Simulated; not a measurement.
# In2Lu4N2, a composed functional: a self-consistent calculation at fixed positions

Program: an electronic-structure code (development build), plane waves with its own PAW datasets. The cell is disordered. It was generated, and needn't be a real material.

## Input

Lengths are in Å, energies in eV and positions fractional. Keys for the starting density, mixing and convergence are left out.

```yaml
crystal:
  lattice:
    - [6.894361, 0.705726, -0.639043]
    - [-0.805554, 4.75826, 0.375035]
    - [-1.642709, 1.045257, 5.781226]
  atoms:
    - { symbol: In, position: [0.844447, 0.098836, 0.129972] }
    - { symbol: In, position: [0.636951, 0.608429, 0.984052] }
    - { symbol: Lu, position: [0.401685, 0.152026, 0.793728] }
    - { symbol: Lu, position: [0.319612, 0.386549, 0.211531] }
    - { symbol: "N", position: [0.202802, 0.866184, 0.239722] }
    - { symbol: "N", position: [0.626061, 0.691656, 0.372904] }
    - { symbol: Lu, position: [0.982461, 0.499658, 0.439738] }
    - { symbol: Lu, position: [0.970992, 0.860574, 0.801657] }
kpoints:
  mp_grid: { grid: [3, 4, 3], shift: [0.0, 0.5, 0.5] }
magnetization:
  spin_polarized: false
scf:
  occupations: { method: fermi_dirac }
  lower_state_search: "off"
hamiltonian:
  pseudopotentials: { kind: paw }
  xc: { exchange: { rpw86: 0.55, rpbe: 0.45 }, correlation: pbe }
basis:
  ecutwfc: 420
```

## Result

- Free energy: -71133.9051 eV per cell, -8891.7381 eV per atom (its zero depends on the PAW datasets)
- Energy extrapolated to zero smearing: -71133.8037 eV per cell
- Valence electrons: 136
- k-points at the start of the run: 18
- Spin: not polarised

Electrons near each atom are the smooth valence density's integral over a sphere (radii in Å: In 1.40, Lu 1.40, N 1.02). The spheres may overlap, only waves up to 11 Å⁻¹ are summed, and the values aren't ionic charges.

| Atom | Electrons |
|---|---|
| In 1 | 11.63 |
| In 2 | 11.76 |
| Lu 3 | 22.88 |
| Lu 4 | 22.82 |
| N 5 | 4.53 |
| N 6 | 4.44 |
| Lu 7 | 22.95 |
| Lu 8 | 22.87 |

Long-wave Fourier components of the smooth valence density, as its integral over the cell times exp(-iG·r), in electrons:

| h k l | d, Å | Re | Im |
|---|---|---|---|
| 1 0 0 | 6.552 | 13.8 | -10.2 |
| 0 0 1 | 5.516 | 13.1 | -2.14 |
| 1 0 -1 | 5.138 | -14.4 | 2.40 |
| 0 1 0 | 4.636 | -9.59 | -6.80 |
| 0 1 1 | 4.168 | 11.0 | 34.2 |
| 1 -1 -1 | 3.943 | -8.91 | -6.90 |
| 1 1 0 | 3.833 | -22.5 | 28.3 |
| 1 -1 0 | 3.737 | 23.4 | -19.9 |
| 1 0 1 | 3.665 | -23.7 | 1.90 |
| 2 0 -1 | 3.343 | -9.91 | -25.8 |
| 2 0 0 | 3.276 | 21.3 | 34.7 |
| 1 1 1 | 3.205 | 14.6 | 4.59 |
| 0 1 -1 | 3.143 | 27.7 | -35.8 |
| 1 1 -1 | 3.094 | 25.1 | 12.9 |

This state isn't known to be the ground state.
